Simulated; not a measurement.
# Y2O4H2, PBE: a self-consistent calculation at fixed positions

Program: an electronic-structure code (development build), plane waves with its own PAW datasets. The cell is a known structure type with other elements put in, at an estimated volume. It was generated, and needn't be a real material.

## Input

Lengths are in Å, energies in eV and positions fractional. Keys for the starting density, mixing and convergence are left out.

```yaml
crystal:
  lattice:
    - [5.450574, 0.0, 0.0]
    - [0.0, 4.818299, 0.0]
    - [0.0, 0.0, 3.357563]
  atoms:
    - { symbol: "Y", position: [0.0, 0.2617, 0.0], spin: 0.125 }
    - { symbol: "Y", position: [0.5, 0.7383, 0.5], spin: 0.125 }
    - { symbol: O, position: [0.3788, 0.4814, 0.0], spin: 0.125 }
    - { symbol: O, position: [0.8788, 0.5186, 0.5], spin: 0.125 }
    - { symbol: O, position: [0.6708, 0.0142, 0.0], spin: 0.125 }
    - { symbol: O, position: [0.1708, 0.9858, 0.5], spin: 0.125 }
    - { symbol: H, position: [0.5275, 0.211, 0.0], spin: 0.125 }
    - { symbol: H, position: [0.0275, 0.789, 0.5], spin: 0.125 }
kpoints:
  mp_grid: { grid: [4, 4, 5], shift: [0.0, 0.0, 0.5] }
magnetization:
  spin_polarized: true
scf:
  occupations: { method: fermi_dirac, width: 0.0282 }
hamiltonian:
  pseudopotentials: { kind: paw }
  xc: pbe
basis:
  ecutwfc: 420
total_charge: 1.0
```

## Result

- Free energy: -10015.5480 eV per cell, -1251.9435 eV per atom (its zero depends on the PAW datasets)
- Energy extrapolated to zero smearing: -10015.5388 eV per cell
- Valence electrons: 47
- k-points at the start of the run: 27
- Spin: collinear
- Total spin moment of the cell: about 1.0 μB

Electrons near each atom are the smooth valence density's integral over a sphere (radii in Å: Y 1.40, O 0.95, H 0.66). The spheres may overlap, only waves up to 11 Å⁻¹ are summed, and the values aren't ionic charges. The spin moments are the program's own, from other spheres that don't overlap.

| Atom | Electrons | Spin moment, μB |
|---|---|---|
| Y 1 | 9.04 | 0.01 |
| Y 2 | 9.04 | 0.01 |
| O 3 | 5.63 | 0.23 |
| O 4 | 5.63 | 0.23 |
| O 5 | 5.70 | 0.09 |
| O 6 | 5.70 | 0.09 |
| H 7 | 0.63 | 0.00 |
| H 8 | 0.63 | 0.00 |

Long-wave Fourier components of the smooth valence density, as its integral over the cell times exp(-iG·r), in electrons:

| h k l | d, Å | Re | Im |
|---|---|---|---|
| 0 1 0 | 4.818 | -0.75 | 0.00 |
| 1 1 0 | 3.610 | 0.18 | -10.3 |
| 1 -1 0 | 3.610 | -0.18 | 10.3 |
| 1 0 1 | 2.859 | -1.44 | 1.81 |
| 1 0 -1 | 2.859 | -1.44 | 1.81 |
| 0 1 1 | 2.755 | 0.00 | -12.2 |
| 0 1 -1 | 2.755 | 0.00 | -12.2 |
| 2 0 0 | 2.725 | 6.12 | 1.03 |
| 1 1 1 | 2.459 | 1.07 | 12.1 |
| 1 1 -1 | 2.459 | 1.07 | 12.1 |
| 1 -1 1 | 2.459 | 1.07 | 12.1 |
| 1 -1 -1 | 2.459 | 1.07 | 12.1 |
| 0 2 0 | 2.409 | 6.15 | 0.00 |
| 2 1 0 | 2.372 | -4.82 | -13.7 |

This state isn't known to be the ground state.
